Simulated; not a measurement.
# Ag6S2I2, a composed functional: a self-consistent calculation at fixed positions

Program: an electronic-structure code (development build), plane waves with its own PAW datasets. The cell is strained, with displaced atoms. It was generated, and needn't be a real material.

## Input

Lengths are in Å, energies in eV and positions fractional. Keys for the starting density, mixing and convergence are left out.

```yaml
crystal:
  lattice:
    - [9.640634, 0.16785, 0.103246]
    - [0.083925, 4.917539, 0.079462]
    - [0.051623, 0.079462, 4.854972]
  atoms:
    - { symbol: Ag, position: [0.271963, 0.883662, 0.985025] }
    - { symbol: Ag, position: [0.753555, 0.899967, 0.033749] }
    - { symbol: Ag, position: [0.989788, 0.5221, 0.879359] }
    - { symbol: Ag, position: [0.513953, 0.560307, 0.854937] }
    - { symbol: Ag, position: [0.442796, 0.037305, 0.547772] }
    - { symbol: Ag, position: [0.935483, 0.994006, 0.547603] }
    - { symbol: S, position: [0.984639, 0.012515, 0.062342] }
    - { symbol: S, position: [0.511909, 0.009554, 0.997724] }
    - { symbol: I, position: [0.252018, 0.512838, 0.470003] }
    - { symbol: I, position: [0.766946, 0.47209, 0.533591] }
kpoints:
  mp_grid: { grid: [2, 4, 4], shift: [0.0, 0.5, 0.5] }
magnetization:
  spin_polarized: false
scf:
  occupations: { method: fermi_dirac }
  lower_state_search: "off"
hamiltonian:
  pseudopotentials: { kind: paw }
  xc: { exchange: r2scan, correlation: pbe }
basis:
  ecutwfc: 500
```

## Result

- Free energy: -62489.1222 eV per cell, -6248.9122 eV per atom (its zero depends on the PAW datasets)
- Energy extrapolated to zero smearing: -62489.1222 eV per cell
- Valence electrons: 160
- k-points at the start of the run: 16
- Spin: not polarised

Electrons near each atom are the smooth valence density's integral over a sphere (radii in Å: Ag 1.40, S 1.32, I 1.40). The spheres may overlap, only waves up to 11 Å⁻¹ are summed, and the values aren't ionic charges.

| Atom | Electrons |
|---|---|
| Ag 1 | 18.02 |
| Ag 2 | 18.18 |
| Ag 3 | 18.01 |
| Ag 4 | 18.09 |
| Ag 5 | 18.11 |
| Ag 6 | 18.12 |
| S 7 | 5.54 |
| S 8 | 5.66 |
| I 9 | 15.09 |
| I 10 | 15.16 |

Long-wave Fourier components of the smooth valence density, as its integral over the cell times exp(-iG·r), in electrons:

| h k l | d, Å | Re | Im |
|---|---|---|---|
| 1 0 0 | 9.635 | -0.85 | 4.57 |
| 0 1 0 | 4.913 | 7.58 | 23.3 |
| 0 0 1 | 4.852 | 4.26 | 29.9 |
| 2 0 0 | 4.817 | 5.10 | 29.8 |
| 1 1 0 | 4.439 | -0.98 | -0.62 |
| 1 0 1 | 4.370 | -3.53 | -1.66 |
| 1 -1 0 | 4.318 | -5.69 | 1.83 |
| 1 0 -1 | 4.298 | 0.98 | 4.81 |
| 0 1 1 | 3.509 | 2.39 | 10.6 |
| 2 1 0 | 3.500 | 0.85 | 8.72 |
| 2 0 1 | 3.454 | -4.87 | 9.77 |
| 0 1 -1 | 3.399 | 8.56 | 38.8 |
| 2 0 -1 | 3.384 | 5.76 | -42.5 |
| 2 -1 0 | 3.383 | 0.79 | 31.3 |

This state isn't known to be the ground state.
